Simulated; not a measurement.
# IrRb2F6, PBE: a self-consistent calculation at fixed positions

Program: an electronic-structure code (development build), plane waves with its own PAW datasets. The cell matches entry 2216659 of the Crystallography Open Database, at 1.033 times its volume per atom.

## Input

Lengths are in Å, energies in eV and positions fractional. Keys for the starting density, mixing and convergence are left out.

```yaml
crystal:
  lattice:
    - [3.018159, 5.227604, 0.0]
    - [-3.018159, 5.227604, 0.0]
    - [0.0, 0.0, 4.845692]
  atoms:
    - { symbol: Ir, position: [0.0, 0.0, 0.5] }
    - { symbol: Rb, position: [0.6667, 0.6666, 0.20338] }
    - { symbol: Rb, position: [0.3333, 0.3334, 0.79662] }
    - { symbol: F, position: [0.15652, 0.15648, 0.2798] }
    - { symbol: F, position: [0.687, 0.15652, 0.2798] }
    - { symbol: F, position: [0.15648, 0.687, 0.2798] }
    - { symbol: F, position: [0.313, 0.84352, 0.7202] }
    - { symbol: F, position: [0.84352, 0.84348, 0.7202] }
    - { symbol: F, position: [0.84348, 0.313, 0.7202] }
kpoints:
  mp_grid: { grid: [4, 4, 4], shift: [0.0, 0.0, 0.5] }
magnetization:
  spin_polarized: false
scf:
  occupations: { method: fermi_dirac }
  lower_state_search: "off"
hamiltonian:
  pseudopotentials: { kind: paw }
  xc: pbe
basis:
  ecutwfc: 420
```

## Result

- Free energy: -23323.3659 eV per cell, -2591.4851 eV per atom (its zero depends on the PAW datasets)
- Energy extrapolated to zero smearing: -23323.2365 eV per cell
- Valence electrons: 77
- k-points at the start of the run: 20
- Spin: not polarised

Electrons near each atom are the smooth valence density's integral over a sphere (radii in Å: Ir 1.40, Rb 1.40, F 0.96). The spheres may overlap, only waves up to 11 Å⁻¹ are summed, and the values aren't ionic charges.

| Atom | Electrons |
|---|---|
| Ir 1 | 16.46 |
| Rb 2 | 7.44 |
| Rb 3 | 7.44 |
| F 4 | 6.70 |
| F 5 | 6.70 |
| F 6 | 6.71 |
| F 7 | 6.70 |
| F 8 | 6.70 |
| F 9 | 6.71 |

Long-wave Fourier components of the smooth valence density, as its integral over the cell times exp(-iG·r), in electrons:

| h k l | d, Å | Re | Im |
|---|---|---|---|
| 0 1 0 | 5.228 | 16.5 | 0.00 |
| 1 1 0 | 5.228 | 16.5 | 0.00 |
| 1 0 0 | 5.228 | 16.5 | 0.00 |
| 0 0 1 | 4.846 | -16.8 | 0.00 |
| 0 1 1 | 3.554 | -14.4 | 0.00 |
| 0 1 -1 | 3.554 | -13.9 | 0.00 |
| 1 1 1 | 3.554 | -13.9 | 0.00 |
| 1 1 -1 | 3.554 | -14.4 | 0.00 |
| 1 0 1 | 3.554 | -14.4 | 0.00 |
| 1 0 -1 | 3.554 | -13.9 | 0.00 |
| 1 2 0 | 3.018 | 7.58 | -0.01 |
| 1 -1 0 | 3.018 | 7.58 | -0.01 |
| 2 1 0 | 3.018 | 7.58 | 0.01 |
| 0 2 0 | 2.614 | -9.80 | 0.00 |

This state isn't known to be the ground state.
